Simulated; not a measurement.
# TeBr6K2, PBE0: a self-consistent calculation at fixed positions

Program: an electronic-structure code (development build), plane waves with its own PAW datasets. The cell is a known structure type with other elements put in, at an estimated volume. It was generated, and needn't be a real material.

## Input

Lengths are in Å, energies in eV and positions fractional. Keys for the starting density, mixing and convergence are left out.

```yaml
crystal:
  lattice:
    - [0.0, 5.32651, 5.32651]
    - [5.32651, 0.0, 5.32651]
    - [5.32651, 5.32651, 0.0]
  atoms:
    - { symbol: Te, position: [0.0, 0.0, 0.0] }
    - { symbol: Br, position: [0.761, 0.239, 0.239] }
    - { symbol: Br, position: [0.239, 0.761, 0.239] }
    - { symbol: Br, position: [0.239, 0.761, 0.761] }
    - { symbol: Br, position: [0.761, 0.239, 0.761] }
    - { symbol: Br, position: [0.239, 0.239, 0.761] }
    - { symbol: Br, position: [0.761, 0.761, 0.239] }
    - { symbol: K, position: [0.25, 0.25, 0.25] }
    - { symbol: K, position: [0.75, 0.75, 0.75] }
kpoints:
  mp_grid: { grid: [2, 2, 2], shift: [0, 0, 0] }
magnetization:
  spin_polarized: false
scf:
  occupations: { method: cold, width: 0.0369 }
hamiltonian:
  pseudopotentials: { kind: paw }
  xc: pbe0
basis:
  ecutwfc: 420
```

## Result

The hybrid ran on the mesh above. Its free energy and density were then corrected to a 3×3×3 mesh, by adding the change that a PBE run showed between the two meshes.

- Free energy: -26779.3730 eV per cell, -2975.4859 eV per atom (its zero depends on the PAW datasets)
- Valence electrons: 76
- k-points at the start of the run: 3
- Spin: not polarised

Electrons near each atom are the smooth valence density's integral over a sphere (radii in Å: Te 1.40, Br 1.40, K 1.40). The spheres may overlap, only waves up to 11 Å⁻¹ are summed, and the values aren't ionic charges.

| Atom | Electrons |
|---|---|
| Te 1 | 14.11 |
| Br 2 | 6.15 |
| Br 3 | 6.15 |
| Br 4 | 6.15 |
| Br 5 | 6.15 |
| Br 6 | 6.15 |
| Br 7 | 6.15 |
| K 8 | 7.77 |
| K 9 | 7.77 |

Long-wave Fourier components of the smooth valence density, as its integral over the cell times exp(-iG·r), in electrons:

| h k l | d, Å | Re | Im |
|---|---|---|---|
| 0 1 0 | 6.151 | 15.9 | 0.00 |
| 1 0 0 | 6.151 | 15.9 | 0.00 |
| 1 1 1 | 6.151 | 15.9 | 0.00 |
| 0 0 1 | 6.151 | 15.9 | 0.00 |
| 0 1 1 | 5.327 | 9.53 | 0.00 |
| 1 0 1 | 5.327 | 9.53 | 0.00 |
| 1 1 0 | 5.327 | 9.53 | 0.00 |
| 1 -1 0 | 3.766 | 14.8 | 0.00 |
| 1 2 1 | 3.766 | 14.8 | 0.00 |
| 2 1 1 | 3.766 | 14.8 | 0.00 |
| 0 1 -1 | 3.766 | 14.8 | 0.00 |
| 1 0 -1 | 3.766 | 14.8 | 0.00 |
| 1 1 2 | 3.766 | 14.8 | 0.00 |
| 0 2 1 | 3.212 | 9.27 | 0.00 |

This state isn't known to be the ground state.
